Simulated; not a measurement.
# Fe6Ga6Sc, a composed functional: a self-consistent calculation at fixed positions

Program: an electronic-structure code (development build), plane waves with its own PAW datasets. The cell is a slab in vacuum. It was generated, and needn't be a real material.

## Input

Lengths are in Å, energies in eV and positions fractional. Keys for the starting density, mixing and convergence are left out.

```yaml
crystal:
  lattice:
    - [6.779483, 0.0, 0.0]
    - [0.938801, 6.640762, 0.0]
    - [0.0, 0.0, 16.924044]
  atoms:
    - { symbol: Fe, position: [0.986466, 0.951157, 0.229968], spin: 4.0 }
    - { symbol: Fe, position: [0.366942, 0.358929, 0.098522], spin: 4.0 }
    - { symbol: Ga, position: [0.326164, 0.990408, 0.159765], spin: 0.0 }
    - { symbol: Ga, position: [0.00058, 0.366396, 0.161664], spin: 0.0 }
    - { symbol: Ga, position: [0.535133, 0.560534, 0.206114], spin: 0.0 }
    - { symbol: Ga, position: [0.770371, 0.782197, 0.120776], spin: 0.0 }
    - { symbol: Sc, position: [0.052682, 0.042078, 0.043407], spin: 0.0 }
    - { symbol: Ga, position: [0.700426, 0.400661, 0.034319], spin: 0.0 }
    - { symbol: Ga, position: [0.382022, 0.707518, 0.032112], spin: 0.0 }
    - { symbol: Fe, position: [0.045186, 0.523284, 0.029553], spin: 4.0 }
    - { symbol: Fe, position: [0.150464, 0.674864, 0.155407], spin: 4.0 }
    - { symbol: Fe, position: [0.668588, 0.154601, 0.158724], spin: 4.0 }
    - { symbol: Fe, position: [0.523686, 0.032968, 0.033647], spin: 4.0 }
kpoints:
  mp_grid: { grid: [3, 3, 1], shift: [0.0, 0.0, 0.0] }
magnetization:
  spin_polarized: true
scf:
  occupations: { method: fermi_dirac }
hamiltonian:
  pseudopotentials: { kind: paw }
  xc:
    exchange: { pbe: { weight: 1.0, kappa: 0.641, mu: 0.1087 } }
    correlation: pbesol
basis:
  ecutwfc: 420
```

## Result

- Free energy: -51161.5892 eV per cell, -3935.5069 eV per atom (its zero depends on the PAW datasets)
- Energy extrapolated to zero smearing: -51161.3527 eV per cell
- Valence electrons: 185
- k-points at the start of the run: 5
- Spin: collinear
- Total spin moment of the cell: about 15.1 μB

Electrons near each atom are the smooth valence density's integral over a sphere (radii in Å: Fe 1.40, Ga 1.40, Sc 1.40). The spheres may overlap, only waves up to 11 Å⁻¹ are summed, and the values aren't ionic charges. The spin moments are the program's own, from other spheres that don't overlap.

| Atom | Electrons | Spin moment, μB |
|---|---|---|
| Fe 1 | 15.18 | 2.85 |
| Fe 2 | 15.64 | 2.32 |
| Ga 3 | 12.09 | -0.06 |
| Ga 4 | 12.00 | -0.05 |
| Ga 5 | 11.78 | 0.00 |
| Ga 6 | 12.04 | -0.04 |
| Sc 7 | 9.38 | -0.24 |
| Ga 8 | 11.96 | -0.05 |
| Ga 9 | 12.05 | -0.04 |
| Fe 10 | 15.33 | 2.67 |
| Fe 11 | 15.71 | 2.15 |
| Fe 12 | 15.41 | 2.58 |
| Fe 13 | 15.37 | 2.67 |

Long-wave Fourier components of the smooth valence density, as its integral over the cell times exp(-iG·r), in electrons:

| h k l | d, Å | Re | Im |
|---|---|---|---|
| 0 0 1 | 16.924 | 125 | -109 |
| 0 0 2 | 8.462 | 16.9 | -114 |
| 1 0 0 | 6.713 | -1.44 | -6.87 |
| 0 1 0 | 6.641 | -2.32 | 3.03 |
| 1 0 1 | 6.240 | -10.8 | -11.3 |
| 1 0 -1 | 6.240 | -4.99 | -1.88 |
| 0 1 1 | 6.182 | -4.46 | -5.72 |
| 0 1 -1 | 6.182 | -11.7 | 2.89 |
| 0 0 3 | 5.641 | -28.0 | -45.7 |
| 1 0 2 | 5.259 | -20.5 | -0.09 |
| 1 0 -2 | 5.259 | -7.94 | -8.09 |
| 0 1 2 | 5.224 | -15.5 | -2.46 |
| 0 1 -2 | 5.224 | -11.4 | -9.16 |
| 1 1 0 | 5.091 | 9.64 | 16.3 |

This state isn't known to be the ground state.
